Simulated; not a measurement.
# Ce2Sr4, ωPBEh: a self-consistent calculation at fixed positions

Program: an electronic-structure code (development build), plane waves with its own PAW datasets. The cell is a known structure type with other elements put in, at an estimated volume. It was generated, and needn't be a real material.

## Input

Lengths are in Å, energies in eV and positions fractional. Keys for the starting density, mixing and convergence are left out.

```yaml
crystal:
  lattice:
    - [-2.678395, 4.250611, 4.485753]
    - [5.356789, 0.0, 0.0]
    - [2.678395, 4.250611, -4.485753]
  atoms:
    - { symbol: Ce, position: [0.3, 0.05, 0.2] }
    - { symbol: Ce, position: [0.7, 0.95, 0.8] }
    - { symbol: Sr, position: [0.89, 0.335, 0.22] }
    - { symbol: Sr, position: [0.28, 0.335, 0.61] }
    - { symbol: Sr, position: [0.11, 0.665, 0.78] }
    - { symbol: Sr, position: [0.72, 0.665, 0.39] }
kpoints:
  mp_grid: { grid: [2, 2, 2], shift: [0, 0, 0] }
magnetization:
  spin_polarized: false
scf:
  occupations: { method: cold, width: 0.0513 }
hamiltonian:
  pseudopotentials: { kind: paw }
  xc: wpbeh
basis:
  ecutwfc: 420
```

## Result

The hybrid ran on the mesh above. Its free energy and density were then corrected to a 3×4×3 mesh, by adding the change that a PBE run showed between the two meshes.

- Free energy: -27324.0114 eV per cell, -4554.0019 eV per atom (its zero depends on the PAW datasets)
- Valence electrons: 64
- Spin: not polarised

Electrons near each atom are the smooth valence density's integral over a sphere (radii in Å: Ce 1.40, Sr 1.40). The spheres may overlap, only waves up to 11 Å⁻¹ are summed, and the values aren't ionic charges.

| Atom | Electrons |
|---|---|
| Ce 1 | 9.24 |
| Ce 2 | 9.24 |
| Sr 3 | 8.21 |
| Sr 4 | 8.21 |
| Sr 5 | 8.21 |
| Sr 6 | 8.21 |

Long-wave Fourier components of the smooth valence density, as its integral over the cell times exp(-iG·r), in electrons:

| h k l | d, Å | Re | Im |
|---|---|---|---|
| 0 0 1 | 6.171 | -3.57 | 0.00 |
| 1 0 0 | 6.171 | 3.57 | 0.00 |
| 0 1 0 | 4.599 | 0.68 | 0.00 |
| 1 -1 -1 | 4.599 | 0.68 | 0.00 |
| 1 0 -1 | 4.486 | -0.80 | 0.00 |
| 1 0 1 | 4.251 | 5.45 | 0.00 |
| 1 -1 -2 | 3.188 | 11.4 | -0.03 |
| 2 -1 -1 | 3.188 | -11.4 | -0.03 |
| 0 1 -1 | 3.188 | 11.4 | 0.03 |
| 1 1 0 | 3.188 | -11.4 | 0.03 |
| 0 1 2 | 3.122 | -16.3 | -0.05 |
| 1 1 1 | 3.122 | -16.4 | 0.05 |
| 1 -1 1 | 3.122 | -16.4 | 0.05 |
| 2 -1 0 | 3.122 | -16.3 | -0.05 |

A later search on this cell and these settings reached a lower state, so the state above isn't the ground state.
